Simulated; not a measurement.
# Cu2O4Rb2, r2SCAN: a self-consistent calculation at fixed positions

Program: an electronic-structure code (development build), plane waves with its own PAW datasets. The cell matches entry 1527506 of the Crystallography Open Database, at 0.985 times its volume per atom.

## Input

Lengths are in Å, energies in eV and positions fractional. Keys for the starting density, mixing and convergence are left out.

```yaml
crystal:
  lattice:
    - [2.37798221, 5.97977952, 0.0]
    - [2.37798221, -5.97977952, 0.0]
    - [0.0, 0.0, -5.40269597]
  atoms:
    - { symbol: Cu, position: [0.0, 0.0, 0.75] }
    - { symbol: Cu, position: [0.0, 0.0, 0.25] }
    - { symbol: O, position: [0.104, 0.896, 0.0] }
    - { symbol: O, position: [0.896, 0.104, 0.5] }
    - { symbol: O, position: [0.896, 0.104, 0.0] }
    - { symbol: O, position: [0.104, 0.896, 0.5] }
    - { symbol: Rb, position: [0.308, 0.692, 0.75] }
    - { symbol: Rb, position: [0.692, 0.308, 0.25] }
kpoints:
  mp_grid: { grid: [4, 4, 4], shift: [0.0, 0.0, 0.0] }
magnetization:
  spin_polarized: true
scf:
  occupations: { method: fermi_dirac, width: 0.0679 }
hamiltonian:
  pseudopotentials: { kind: paw }
  xc: r2scan
basis:
  ecutwfc: 500
```

## Result

- Free energy: -22091.4674 eV per cell, -2761.4334 eV per atom (its zero depends on the PAW datasets)
- Energy extrapolated to zero smearing: -22091.4674 eV per cell
- Valence electrons: 80
- k-points at the start of the run: 21
- Spin: collinear, with every site's spin moment under 0.01 μB

Electrons near each atom are the smooth valence density's integral over a sphere (radii in Å: Cu 1.40, O 0.95, Rb 1.40). The spheres may overlap, only waves up to 11 Å⁻¹ are summed, and the values aren't ionic charges.

| Atom | Electrons |
|---|---|
| Cu 1 | 19.84 |
| Cu 2 | 19.84 |
| O 3 | 5.64 |
| O 4 | 5.64 |
| O 5 | 5.64 |
| O 6 | 5.64 |
| Rb 7 | 7.50 |
| Rb 8 | 7.50 |

Long-wave Fourier components of the smooth valence density, as its integral over the cell times exp(-iG·r), in electrons:

| h k l | d, Å | Re | Im |
|---|---|---|---|
| 1 -1 0 | 5.980 | 30.2 | 0.00 |
| 0 1 0 | 4.419 | 45.6 | 0.00 |
| 1 0 0 | 4.419 | 45.6 | 0.00 |
| 1 -1 1 | 4.009 | -7.53 | 0.00 |
| 1 -1 -1 | 4.009 | 7.53 | 0.00 |
| 0 1 1 | 3.421 | -9.15 | 0.00 |
| 0 1 -1 | 3.421 | 9.15 | 0.00 |
| 1 0 1 | 3.421 | 9.15 | 0.00 |
| 1 0 -1 | 3.421 | -9.15 | 0.00 |
| 1 -2 0 | 3.055 | 29.6 | 0.00 |
| 2 -1 0 | 3.055 | 29.6 | 0.00 |
| 2 -2 0 | 2.990 | 13.9 | 0.00 |
| 0 0 2 | 2.701 | -17.7 | 0.00 |
| 1 -2 1 | 2.659 | -3.26 | 0.00 |

This state isn't known to be the ground state.
